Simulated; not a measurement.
# ThSe, a composed functional: a self-consistent calculation at fixed positions

Program: an electronic-structure code (development build), plane waves with its own PAW datasets. The cell is a known structure type with other elements put in, at an estimated volume. It was generated, and needn't be a real material.

## Input

Lengths are in Å, energies in eV and positions fractional. Keys for the starting density, mixing and convergence are left out.

```yaml
crystal:
  lattice:
    - [0.0, 2.942663, 2.942663]
    - [2.942663, 0.0, 2.942663]
    - [2.942663, 2.942663, 0.0]
  atoms:
    - { symbol: Th, position: [0.0, 0.0, 0.0] }
    - { symbol: Se, position: [0.5, 0.5, 0.5] }
kpoints:
  mp_grid: { grid: [5, 5, 5], shift: [0.0, 0.0, 0.0] }
magnetization:
  spin_polarized: false
scf:
  occupations: { method: cold, width: 0.0879 }
  lower_state_search: "off"
hamiltonian:
  pseudopotentials: { kind: paw }
  xc:
    exchange: { pbe: { weight: 1.0, kappa: 1.018, mu: 0.158 } }
    correlation: pbe
basis:
  ecutwfc: 420
```

## Result

- Free energy: -18555.3185 eV per cell, -9277.6592 eV per atom (its zero depends on the PAW datasets)
- Energy extrapolated to zero smearing: -18555.3170 eV per cell
- Valence electrons: 28
- k-points at the start of the run: 10
- Spin: not polarised

Electrons near each atom are the smooth valence density's integral over a sphere (radii in Å: Th 1.40, Se 1.40). The spheres may overlap, only waves up to 11 Å⁻¹ are summed, and the values aren't ionic charges.

| Atom | Electrons |
|---|---|
| Th 1 | 8.64 |
| Se 2 | 15.31 |

Long-wave Fourier components of the smooth valence density, as its integral over the cell times exp(-iG·r), in electrons:

| h k l | d, Å | Re | Im |
|---|---|---|---|
| 0 0 1 | 3.398 | -6.92 | 0.00 |
| 0 1 0 | 3.398 | -6.92 | 0.00 |
| 1 0 0 | 3.398 | -6.92 | 0.00 |
| 1 1 1 | 3.398 | -6.92 | 0.00 |
| 0 1 1 | 2.943 | 14.4 | 0.00 |
| 1 0 1 | 2.943 | 14.4 | 0.00 |
| 1 1 0 | 2.943 | 14.4 | 0.00 |
| 0 1 -1 | 2.081 | 9.37 | 0.00 |
| 1 0 -1 | 2.081 | 9.37 | 0.00 |
| 1 1 2 | 2.081 | 9.37 | 0.00 |
| 1 2 1 | 2.081 | 9.37 | 0.00 |
| 1 -1 0 | 2.081 | 9.37 | 0.00 |
| 2 1 1 | 2.081 | 9.37 | 0.00 |
| 0 1 2 | 1.774 | -6.36 | 0.00 |

This state isn't known to be the ground state.
